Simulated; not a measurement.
# La2Ni2O6, r2SCAN +U: a self-consistent calculation at fixed positions

Program: an electronic-structure code (development build), plane waves with its own PAW datasets. The cell matches entry 1000307 of the Crystallography Open Database, at 0.984 times its volume per atom.

## Input

Lengths are in Å, energies in eV and positions fractional. Keys for the starting density, mixing and convergence are left out.

```yaml
crystal:
  lattice:
    - [2.71252266, 1.56607584, 4.34421435]
    - [-2.71252266, 1.56607584, 4.34421435]
    - [0.0, -3.13215168, 4.34421435]
  atoms:
    - { symbol: La, position: [0.25, 0.25, 0.25] }
    - { symbol: La, position: [0.75, 0.75, 0.75] }
    - { symbol: Ni, position: [0.0, 0.0, 0.0] }
    - { symbol: Ni, position: [0.5, 0.5, 0.5] }
    - { symbol: O, position: [0.7968, 0.7032, 0.25] }
    - { symbol: O, position: [0.25, 0.7968, 0.7032] }
    - { symbol: O, position: [0.7032, 0.25, 0.7968] }
    - { symbol: O, position: [0.2032, 0.2968, 0.75] }
    - { symbol: O, position: [0.75, 0.2032, 0.2968] }
    - { symbol: O, position: [0.2968, 0.75, 0.2032] }
kpoints:
  mp_grid: { grid: [4, 4, 4], shift: [0.0, 0.0, 0.0] }
magnetization:
  spin_polarized: true
scf:
  occupations: { method: fermi_dirac }
hamiltonian:
  pseudopotentials: { kind: paw }
  xc: r2scan
  hubbard:
    projectors: all-electron-ortho-atomic
    sites: [{ species: Ni, l: d, u_eff: 5.83 }]
basis:
  ecutwfc: 500
```

## Result

- Free energy: -27636.9386 eV per cell, -2763.6939 eV per atom (its zero depends on the PAW datasets)
- Energy extrapolated to zero smearing: -27636.9105 eV per cell
- Valence electrons: 94
- k-points at the start of the run: 13
- Spin: collinear
- Total spin moment of the cell: about 2.0 μB

Electrons near each atom are the smooth valence density's integral over a sphere (radii in Å: La 1.40, Ni 1.38, O 0.95). The spheres may overlap, only waves up to 11 Å⁻¹ are summed, and the values aren't ionic charges. The spin moments are the program's own, from other spheres that don't overlap.

| Atom | Electrons | Spin moment, μB |
|---|---|---|
| La 1 | 8.18 | 0.01 |
| La 2 | 8.18 | 0.01 |
| Ni 3 | 18.61 | 1.39 |
| Ni 4 | 18.61 | 1.39 |
| O 5 | 5.74 | -0.15 |
| O 6 | 5.74 | -0.15 |
| O 7 | 5.74 | -0.15 |
| O 8 | 5.74 | -0.15 |
| O 9 | 5.74 | -0.15 |
| O 10 | 5.74 | -0.15 |

Long-wave Fourier components of the smooth valence density, as its integral over the cell times exp(-iG·r), in electrons:

| h k l | d, Å | Re | Im |
|---|---|---|---|
| 1 0 1 | 3.811 | 27.5 | 0.00 |
| 0 1 1 | 3.811 | 27.5 | 0.00 |
| 1 1 0 | 3.811 | 27.5 | 0.00 |
| 0 1 -1 | 2.712 | 23.0 | 0.00 |
| 1 0 -1 | 2.712 | 23.0 | 0.00 |
| 1 -1 0 | 2.712 | 23.0 | 0.00 |
| 1 1 2 | 2.677 | 24.1 | 0.00 |
| 2 1 1 | 2.677 | 24.1 | 0.00 |
| 1 2 1 | 2.677 | 24.1 | 0.00 |
| 1 0 2 | 2.301 | -8.26 | 0.00 |
| 2 0 1 | 2.301 | 8.26 | 0.00 |
| 2 1 0 | 2.301 | -8.26 | 0.00 |
| 0 1 2 | 2.301 | 8.26 | 0.00 |
| 0 2 1 | 2.301 | -8.26 | 0.00 |

This state isn't known to be the ground state.
